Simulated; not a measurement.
# Rb3Cl6Sc, a composed functional: a self-consistent calculation at fixed positions

Program: an electronic-structure code (development build), plane waves with its own PAW datasets. The cell is strained, with displaced atoms. It was generated, and needn't be a real material.

## Input

Lengths are in Å, energies in eV and positions fractional. Keys for the starting density, mixing and convergence are left out.

```yaml
crystal:
  lattice:
    - [-0.010248, 5.280591, 5.367289]
    - [5.319194, 0.014528, 5.342514]
    - [5.386376, 5.322997, -0.052654]
  atoms:
    - { symbol: Rb, position: [0.263755, 0.239054, 0.225636] }
    - { symbol: Rb, position: [0.741781, 0.761957, 0.752962] }
    - { symbol: Rb, position: [0.520257, 0.494471, 0.487554] }
    - { symbol: Cl, position: [0.232442, 0.748882, 0.783387] }
    - { symbol: Cl, position: [0.748815, 0.212512, 0.809883] }
    - { symbol: Cl, position: [0.764351, 0.219984, 0.222523] }
    - { symbol: Cl, position: [0.241756, 0.790642, 0.212843] }
    - { symbol: Cl, position: [0.752662, 0.788178, 0.239302] }
    - { symbol: Cl, position: [0.239163, 0.248704, 0.75553] }
    - { symbol: Sc, position: [0.007768, 0.99427, 0.979118] }
kpoints:
  mp_grid: { grid: [3, 3, 3], shift: [0.5, 0.0, 0.0] }
magnetization:
  spin_polarized: false
scf:
  occupations: { method: fermi_dirac }
  lower_state_search: "off"
hamiltonian:
  pseudopotentials: { kind: paw }
  xc: { exchange: b88, correlation: pbe }
basis:
  ecutwfc: 420
```

## Result

- Free energy: -18500.5150 eV per cell, -1850.0515 eV per atom (its zero depends on the PAW datasets)
- Energy extrapolated to zero smearing: -18500.5150 eV per cell
- Valence electrons: 80
- k-points at the start of the run: 14
- Spin: not polarised

Electrons near each atom are the smooth valence density's integral over a sphere (radii in Å: Rb 1.40, Cl 1.28, Sc 1.40). The spheres may overlap, only waves up to 11 Å⁻¹ are summed, and the values aren't ionic charges.

| Atom | Electrons |
|---|---|
| Rb 1 | 7.43 |
| Rb 2 | 7.43 |
| Rb 3 | 7.58 |
| Cl 4 | 6.28 |
| Cl 5 | 6.32 |
| Cl 6 | 6.27 |
| Cl 7 | 6.27 |
| Cl 8 | 6.27 |
| Cl 9 | 6.25 |
| Sc 10 | 9.72 |

Long-wave Fourier components of the smooth valence density, as its integral over the cell times exp(-iG·r), in electrons:

| h k l | d, Å | Re | Im |
|---|---|---|---|
| 0 0 1 | 6.233 | 9.75 | 0.32 |
| 1 0 0 | 6.167 | 3.03 | 0.52 |
| 1 1 1 | 6.153 | 5.22 | 1.05 |
| 0 1 0 | 6.130 | 8.53 | -0.04 |
| 1 1 0 | 5.381 | 13.5 | 2.04 |
| 0 1 1 | 5.357 | 14.1 | -1.60 |
| 1 0 1 | 5.294 | 14.2 | 0.56 |
| 1 0 -1 | 3.824 | 13.8 | -2.79 |
| 1 1 2 | 3.786 | 15.0 | 3.27 |
| 0 1 -1 | 3.784 | 15.5 | 0.11 |
| 1 2 1 | 3.769 | 14.5 | 1.19 |
| 2 1 1 | 3.764 | 14.0 | 1.63 |
| 1 -1 0 | 3.746 | 14.2 | 0.10 |
| 1 1 -1 | 3.259 | 5.12 | 0.64 |

This state isn't known to be the ground state.
